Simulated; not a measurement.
# Pr4Bi3, r2SCAN: a self-consistent calculation at fixed positions

Program: an electronic-structure code (development build), plane waves with its own PAW datasets. The cell is a crystal's, with a point defect. It was generated, and needn't be a real material.

## Input

Lengths are in Å, energies in eV and positions fractional. Keys for the starting density, mixing and convergence are left out.

```yaml
crystal:
  lattice:
    - [-3.1842, 6.226891, 2.981218]
    - [3.192089, -3.306159, 6.355752]
    - [3.140871, 3.124413, -0.065264]
  atoms:
    - { symbol: Pr, position: [0.005389, 0.004358, 0.987129] }
    - { symbol: Pr, position: [0.987572, 0.508044, 0.513654] }
    - { symbol: Pr, position: [0.509069, 0.742905, 0.749282] }
    - { symbol: Pr, position: [0.488478, 0.246257, 0.259511] }
    - { symbol: Bi, position: [0.252174, 0.378196, 0.892222] }
    - { symbol: Bi, position: [0.751773, 0.122763, 0.631876] }
    - { symbol: Bi, position: [0.743107, 0.62178, 0.131329] }
kpoints:
  mp_grid: { grid: [3, 3, 4], shift: [0.0, 0.0, 0.5] }
magnetization:
  spin_polarized: false
scf:
  occupations: { method: fermi_dirac }
  lower_state_search: standard
hamiltonian:
  pseudopotentials: { kind: paw }
  xc: r2scan
basis:
  ecutwfc: 500
```

## Result

- Free energy: -65027.6592 eV per cell, -9289.6656 eV per atom (its zero depends on the PAW datasets)
- Energy extrapolated to zero smearing: -65026.9263 eV per cell
- Valence electrons: 97
- k-points at the start of the run: 18
- Spin: not polarised

Electrons near each atom are the smooth valence density's integral over a sphere (radii in Å: Pr 1.40, Bi 1.40). The spheres may overlap, only waves up to 11 Å⁻¹ are summed, and the values aren't ionic charges.

| Atom | Electrons |
|---|---|
| Pr 1 | 10.37 |
| Pr 2 | 10.39 |
| Pr 3 | 10.40 |
| Pr 4 | 10.40 |
| Bi 5 | 13.15 |
| Bi 6 | 13.13 |
| Bi 7 | 13.19 |

Long-wave Fourier components of the smooth valence density, as its integral over the cell times exp(-iG·r), in electrons:

| h k l | d, Å | Re | Im |
|---|---|---|---|
| 0 1 0 | 7.683 | -10.0 | -9.19 |
| 1 0 0 | 7.162 | -0.61 | 13.6 |
| 1 -1 0 | 5.856 | 10.8 | 7.95 |
| 1 1 0 | 4.783 | -8.31 | 7.08 |
| 0 0 1 | 4.257 | 7.86 | 8.14 |
| 1 0 1 | 4.205 | 5.57 | -7.50 |
| 0 2 0 | 3.841 | 1.07 | -12.1 |
| 1 -1 1 | 3.824 | 0.16 | -8.25 |
| 0 1 1 | 3.782 | -0.85 | 9.19 |
| 1 -2 0 | 3.708 | -0.78 | 0.69 |
| 0 1 -1 | 3.669 | -0.63 | -1.64 |
| 2 0 0 | 3.581 | -0.95 | 0.48 |
| 1 1 1 | 3.568 | -0.67 | 1.41 |
| 2 -1 0 | 3.527 | 3.97 | -7.48 |

This state isn't known to be the ground state.
